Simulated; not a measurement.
# Zn2C4O4, a composed functional: a self-consistent calculation at fixed positions

Program: an electronic-structure code (development build), plane waves with its own PAW datasets. The cell is a known structure type with other elements put in, then strained and with its atoms displaced. It was generated, and needn't be a real material.

## Input

Lengths are in Å, energies in eV and positions fractional. Keys for the starting density, mixing and convergence are left out.

```yaml
crystal:
  lattice:
    - [5.919107, -0.174333, 0.01675]
    - [-0.174333, 5.986288, 0.017394]
    - [0.01675, 0.017394, 5.965103]
  atoms:
    - { symbol: Zn, position: [0.502338, 0.493337, 0.509837] }
    - { symbol: C, position: [0.185719, 0.189801, 0.200765] }
    - { symbol: C, position: [0.193347, 0.821907, 0.801386] }
    - { symbol: C, position: [0.808955, 0.805957, 0.17511] }
    - { symbol: C, position: [0.811422, 0.191414, 0.805905] }
    - { symbol: Zn, position: [0.01443, 0.994589, 0.995092] }
    - { symbol: O, position: [0.300417, 0.307429, 0.298614] }
    - { symbol: O, position: [0.297899, 0.702794, 0.705771] }
    - { symbol: O, position: [0.702449, 0.703828, 0.300905] }
    - { symbol: O, position: [0.700958, 0.291828, 0.709235] }
kpoints:
  mp_grid: { grid: [3, 3, 3], shift: [0.0, 0.0, 0.5] }
magnetization:
  spin_polarized: false
scf:
  occupations: { method: fermi_dirac, width: 0.0503 }
  lower_state_search: "off"
hamiltonian:
  pseudopotentials: { kind: paw }
  xc:
    exchange: { pbe: { weight: 1.0, kappa: 1.081, mu: 0.1823 } }
    correlation: { pbe: { weight: 1.0, beta: 0.0598 } }
basis:
  ecutwfc: 420
```

## Result

- Free energy: -9859.1689 eV per cell, -985.9169 eV per atom (its zero depends on the PAW datasets)
- Energy extrapolated to zero smearing: -9859.1152 eV per cell
- Valence electrons: 64
- k-points at the start of the run: 14
- Spin: not polarised

Electrons near each atom are the smooth valence density's integral over a sphere (radii in Å: Zn 1.40, C 1.06, O 0.95). The spheres may overlap, only waves up to 11 Å⁻¹ are summed, and the values aren't ionic charges.

| Atom | Electrons |
|---|---|
| Zn 1 | 11.25 |
| C 2 | 4.99 |
| C 3 | 4.97 |
| C 4 | 4.93 |
| C 5 | 5.15 |
| Zn 6 | 12.09 |
| O 7 | 6.12 |
| O 8 | 6.08 |
| O 9 | 6.09 |
| O 10 | 6.17 |

Long-wave Fourier components of the smooth valence density, as its integral over the cell times exp(-iG·r), in electrons:

| h k l | d, Å | Re | Im |
|---|---|---|---|
| 0 1 0 | 5.979 | -1.26 | -0.01 |
| 0 0 1 | 5.965 | -1.29 | 1.26 |
| 1 0 0 | 5.911 | -1.49 | -0.86 |
| 1 -1 0 | 4.332 | 23.2 | -1.51 |
| 0 1 1 | 4.236 | 23.0 | 1.17 |
| 1 0 1 | 4.211 | 22.8 | -0.94 |
| 0 1 -1 | 4.210 | 22.8 | 0.56 |
| 1 0 -1 | 4.186 | 22.8 | -0.15 |
| 1 1 0 | 4.086 | 22.8 | -0.17 |
| 1 -1 -1 | 3.505 | -0.40 | 22.9 |
| 1 -1 1 | 3.505 | 0.29 | -24.3 |
| 1 1 1 | 3.384 | 0.38 | 24.0 |
| 1 1 -1 | 3.358 | -0.01 | -25.3 |
| 0 2 0 | 2.989 | -3.65 | 1.72 |

This state isn't known to be the ground state.
